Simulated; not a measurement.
# FeAlF5, r2SCAN +U: a self-consistent calculation at fixed positions

Program: an electronic-structure code (development build), plane waves with its own PAW datasets. The cell is strained, with displaced atoms. It was generated, and needn't be a real material.

## Input

Lengths are in Å, energies in eV and positions fractional. Keys for the starting density, mixing and convergence are left out.

```yaml
crystal:
  lattice:
    - [-0.037411, -0.020593, 3.656028]
    - [3.766551, -3.282321, 1.806905]
    - [3.754331, 3.222881, -1.885031]
  atoms:
    - { symbol: Fe, position: [0.993658, 0.020994, 0.023858] }
    - { symbol: Al, position: [0.010621, 0.508, 0.490169] }
    - { symbol: F, position: [0.005713, 0.742184, 0.724606] }
    - { symbol: F, position: [0.020629, 0.25859, 0.260429] }
    - { symbol: F, position: [0.460945, 0.517073, 0.47228] }
    - { symbol: F, position: [0.726884, 0.784869, 0.201679] }
    - { symbol: F, position: [0.331427, 0.21647, 0.774674] }
kpoints:
  mp_grid: { grid: [6, 4, 4], shift: [0.0, 0.5, 0.0] }
magnetization:
  spin_polarized: true
scf:
  occupations: { method: cold, width: 0.0135 }
hamiltonian:
  pseudopotentials: { kind: paw }
  xc: r2scan
  hubbard:
    projectors: all-electron-ortho-atomic
    sites: [{ species: Fe, l: d, u_eff: 2.04 }]
basis:
  ecutwfc: 500
```

## Result

- Free energy: -9082.0549 eV per cell, -1297.4364 eV per atom (its zero depends on the PAW datasets)
- Energy extrapolated to zero smearing: -9082.0549 eV per cell
- Valence electrons: 54
- k-points at the start of the run: 48
- Spin: collinear
- Total spin moment of the cell: about 4.0 μB

Electrons near each atom are the smooth valence density's integral over a sphere (radii in Å: Fe 1.40, Al 1.40, F 0.96). The spheres may overlap, only waves up to 11 Å⁻¹ are summed, and the values aren't ionic charges. The spin moments are the program's own, from other spheres that don't overlap.

| Atom | Electrons | Spin moment, μB |
|---|---|---|
| Fe 1 | 15.26 | 3.25 |
| Al 2 | 4.58 | 0.00 |
| F 3 | 6.80 | 0.02 |
| F 4 | 6.86 | 0.07 |
| F 5 | 6.85 | 0.00 |
| F 6 | 6.78 | 0.03 |
| F 7 | 6.77 | 0.03 |

Eigenvalues of the Hubbard occupation matrices (spin up; spin down):

- Fe 1 3d: 0.98 1.00 1.00 1.00 1.00; 0.03 0.04 0.04 0.09 0.99

Long-wave Fourier components of the smooth valence density, as its integral over the cell times exp(-iG·r), in electrons:

| h k l | d, Å | Re | Im |
|---|---|---|---|
| 0 1 0 | 4.949 | 7.76 | -0.97 |
| 0 0 1 | 4.872 | 7.16 | -3.00 |
| 0 1 1 | 3.760 | 18.8 | -2.78 |
| 1 0 -1 | 3.314 | 4.92 | 5.78 |
| 1 1 0 | 3.261 | 4.50 | 2.08 |
| 0 1 -1 | 3.242 | 18.7 | -1.20 |
| 1 1 -1 | 3.200 | 16.3 | -0.41 |
| 1 0 0 | 3.169 | 14.1 | -1.26 |
| 0 2 0 | 2.474 | -4.03 | -3.59 |
| 1 -1 -1 | 2.454 | -7.67 | 4.28 |
| 1 0 -2 | 2.449 | -5.89 | 5.91 |
| 0 0 2 | 2.436 | -3.80 | -3.48 |
| 1 2 0 | 2.424 | -5.45 | -1.45 |
| 1 1 1 | 2.393 | -7.36 | -3.20 |

This state isn't known to be the ground state.
